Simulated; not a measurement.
# Cd6P4, r2SCAN with spin-orbit coupling: a self-consistent calculation at fixed positions

Program: an electronic-structure code (development build), plane waves with its own PAW datasets. The cell is a known structure type with other elements put in, then strained and with its atoms displaced. It was generated, and needn't be a real material.

## Input

Lengths are in Å, energies in eV and positions fractional. Keys for the starting density, mixing and convergence are left out.

```yaml
crystal:
  lattice:
    - [6.28654, 0.080466, -0.013409]
    - [0.080466, 6.51446, 0.030547]
    - [-0.013409, 0.030547, 6.4524]
  atoms:
    - { symbol: Cd, position: [0.008415, 0.488242, 0.516622] }
    - { symbol: Cd, position: [0.987647, 0.506035, 0.062451] }
    - { symbol: Cd, position: [0.491409, 0.977118, 0.533488] }
    - { symbol: Cd, position: [0.962331, 0.000998, 0.490979] }
    - { symbol: Cd, position: [0.520135, 0.004115, 0.002761] }
    - { symbol: Cd, position: [0.472092, 0.481696, 0.044413] }
    - { symbol: P, position: [0.266972, 0.302716, 0.258528] }
    - { symbol: P, position: [0.310788, 0.731029, 0.789354] }
    - { symbol: P, position: [0.750287, 0.777198, 0.183617] }
    - { symbol: P, position: [0.800896, 0.196696, 0.694549] }
kpoints:
  mp_grid: { grid: [3, 3, 3], shift: [0.0, 0.0, 0.0] }
magnetization:
  noncollinear: true
  spin_orbit: true
scf:
  occupations: { method: fermi_dirac }
hamiltonian:
  pseudopotentials: { kind: paw_fr }
  xc: r2scan
basis:
  ecutwfc: 500
```

## Result

- Free energy: -52592.4873 eV per cell, -5259.2487 eV per atom (its zero depends on the PAW datasets)
- Energy extrapolated to zero smearing: -52592.4722 eV per cell
- Valence electrons: 140
- k-points at the start of the run: 14
- Spin: spinor wavefunctions, with every site's spin moment under 0.01 μB

Electrons near each atom are the smooth valence density's integral over a sphere (radii in Å: Cd 1.40, P 1.39). The spheres may overlap, only waves up to 11 Å⁻¹ are summed, and the values aren't ionic charges.

| Atom | Electrons |
|---|---|
| Cd 1 | 18.64 |
| Cd 2 | 18.77 |
| Cd 3 | 18.66 |
| Cd 4 | 18.96 |
| Cd 5 | 18.77 |
| Cd 6 | 18.94 |
| P 7 | 4.63 |
| P 8 | 4.38 |
| P 9 | 4.55 |
| P 10 | 4.79 |

Long-wave Fourier components of the smooth valence density, as its integral over the cell times exp(-iG·r), in electrons:

| h k l | d, Å | Re | Im |
|---|---|---|---|
| 0 1 0 | 6.513 | 0.21 | -0.32 |
| 0 0 1 | 6.452 | -0.49 | -7.51 |
| 1 0 0 | 6.285 | -0.81 | 2.93 |
| 0 1 1 | 4.606 | -31.7 | 13.4 |
| 1 1 0 | 4.580 | -33.1 | 7.88 |
| 0 1 -1 | 4.562 | -29.5 | -11.8 |
| 1 0 -1 | 4.512 | -33.3 | 1.99 |
| 1 0 1 | 4.492 | -33.3 | -6.03 |
| 1 -1 0 | 4.467 | -31.6 | 13.1 |
| 1 1 1 | 3.741 | 2.65 | 12.0 |
| 1 1 -1 | 3.729 | -5.41 | -0.73 |
| 1 -1 -1 | 3.689 | 4.08 | 6.53 |
| 1 -1 1 | 3.656 | -0.63 | -18.8 |
| 0 2 0 | 3.256 | 76.3 | 7.54 |

This state isn't known to be the ground state.
